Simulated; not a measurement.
# NaF2, PBE: a self-consistent calculation at fixed positions

Program: an electronic-structure code (development build), plane waves with its own PAW datasets. The cell is a crystal's, with a point defect. It was generated, and needn't be a real material.

## Input

Lengths are in Å, energies in eV and positions fractional. Keys for the starting density, mixing and convergence are left out.

```yaml
crystal:
  lattice:
    - [-5.041979, 2.606127, 2.527796]
    - [2.482324, -0.029842, 2.480307]
    - [2.485128, 2.56705, -0.032646]
  atoms:
    - { symbol: Na, position: [0.49751, 0.491538, 0.460366] }
    - { symbol: F, position: [0.217654, 0.74644, 0.699098] }
    - { symbol: F, position: [0.728862, 0.17557, 0.19024] }
kpoints:
  mp_grid: { grid: [3, 6, 6], shift: [0.5, 0.5, 0.0] }
magnetization:
  spin_polarized: false
scf:
  occupations: { method: fermi_dirac, width: 0.0234 }
hamiltonian:
  pseudopotentials: { kind: paw }
  xc: pbe
basis:
  ecutwfc: 420
```

## Result

- Free energy: -3101.5064 eV per cell, -1033.8355 eV per atom (its zero depends on the PAW datasets)
- Energy extrapolated to zero smearing: -3101.4874 eV per cell
- Valence electrons: 23
- k-points at the start of the run: 54
- Spin: not polarised

Electrons near each atom are the smooth valence density's integral over a sphere (radii in Å: Na 1.40, F 0.96). The spheres may overlap, only waves up to 11 Å⁻¹ are summed, and the values aren't ionic charges.

| Atom | Electrons |
|---|---|
| Na 1 | 8.19 |
| F 2 | 6.44 |
| F 3 | 6.48 |

Long-wave Fourier components of the smooth valence density, as its integral over the cell times exp(-iG·r), in electrons:

| h k l | d, Å | Re | Im |
|---|---|---|---|
| 1 0 0 | 5.877 | -7.40 | -0.01 |
| 0 0 1 | 3.099 | -6.22 | -1.58 |
| 0 1 0 | 3.022 | -4.30 | 0.21 |
| 1 -1 -1 | 2.999 | -9.18 | 3.11 |
| 2 0 0 | 2.938 | -3.47 | -3.32 |
| 1 0 -1 | 2.932 | -4.08 | 0.38 |
| 1 -1 0 | 2.926 | -3.72 | 0.56 |
| 0 1 1 | 2.881 | -2.23 | -3.79 |
| 1 0 1 | 2.584 | 14.6 | 6.50 |
| 2 -1 -1 | 2.502 | 14.8 | -3.98 |
| 1 1 0 | 2.500 | 14.8 | 4.21 |
| 2 -1 0 | 2.343 | -8.49 | -0.12 |
| 2 0 -1 | 2.315 | -6.56 | 1.26 |
| 1 1 1 | 2.308 | -4.14 | -0.48 |

This state isn't known to be the ground state.
